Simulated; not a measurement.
# Fe2O2Cl2, revPBE: a self-consistent calculation at fixed positions

Program: an electronic-structure code (development build), plane waves with its own PAW datasets. The cell matches entry 9009191 of the Crystallography Open Database, at 0.965 times its volume per atom.

## Input

Lengths are in Å, energies in eV and positions fractional. Keys for the starting density, mixing and convergence are left out.

```yaml
crystal:
  lattice:
    - [3.7061677, 0.0, 0.0]
    - [0.0, 3.26142757, 0.0]
    - [0.0, 0.0, 7.5605821]
  atoms:
    - { symbol: Fe, position: [0.0, 0.5, 0.097] }
    - { symbol: Fe, position: [0.5, 0.0, 0.903] }
    - { symbol: O, position: [0.0, 0.0, 0.917] }
    - { symbol: O, position: [0.5, 0.5, 0.083] }
    - { symbol: Cl, position: [0.0, 0.0, 0.305] }
    - { symbol: Cl, position: [0.5, 0.5, 0.695] }
kpoints:
  mp_grid: { grid: [5, 6, 3], shift: [0.0, 0.0, 0.0] }
magnetization:
  spin_polarized: false
scf:
  occupations: { method: tetrahedron }
  lower_state_search: "off"
hamiltonian:
  pseudopotentials: { kind: paw }
  xc: revpbe
basis:
  ecutwfc: 420
```

## Result

- Free energy: -12268.9869 eV per cell, -2044.8311 eV per atom (its zero depends on the PAW datasets)
- Valence electrons: 58
- k-points at the start of the run: 24
- Spin: not polarised

Electrons near each atom are the smooth valence density's integral over a sphere (radii in Å: Fe 1.40, O 0.95, Cl 1.28). The spheres may overlap, only waves up to 11 Å⁻¹ are summed, and the values aren't ionic charges.

| Atom | Electrons |
|---|---|
| Fe 1 | 16.44 |
| Fe 2 | 16.44 |
| O 3 | 5.69 |
| O 4 | 5.69 |
| Cl 5 | 6.25 |
| Cl 6 | 6.25 |

Long-wave Fourier components of the smooth valence density, as its integral over the cell times exp(-iG·r), in electrons:

| h k l | d, Å | Re | Im |
|---|---|---|---|
| 0 0 1 | 7.561 | 30.2 | 0.00 |
| 0 0 2 | 3.780 | 6.59 | 0.00 |
| 1 0 1 | 3.328 | 0.00 | -16.4 |
| 1 0 -1 | 3.328 | 0.00 | 16.4 |
| 0 1 1 | 2.995 | 0.00 | 10.7 |
| 0 1 -1 | 2.995 | 0.00 | -10.7 |
| 1 0 2 | 2.647 | 0.00 | -9.35 |
| 1 0 -2 | 2.647 | 0.00 | 9.35 |
| 0 0 3 | 2.520 | -0.75 | 0.00 |
| 0 1 2 | 2.469 | 0.00 | 28.5 |
| 0 1 -2 | 2.469 | 0.00 | -28.5 |
| 1 1 0 | 2.448 | -7.53 | 0.00 |
| 1 -1 0 | 2.448 | -7.53 | 0.00 |
| 1 1 1 | 2.329 | -11.0 | 0.00 |

This state isn't known to be the ground state.
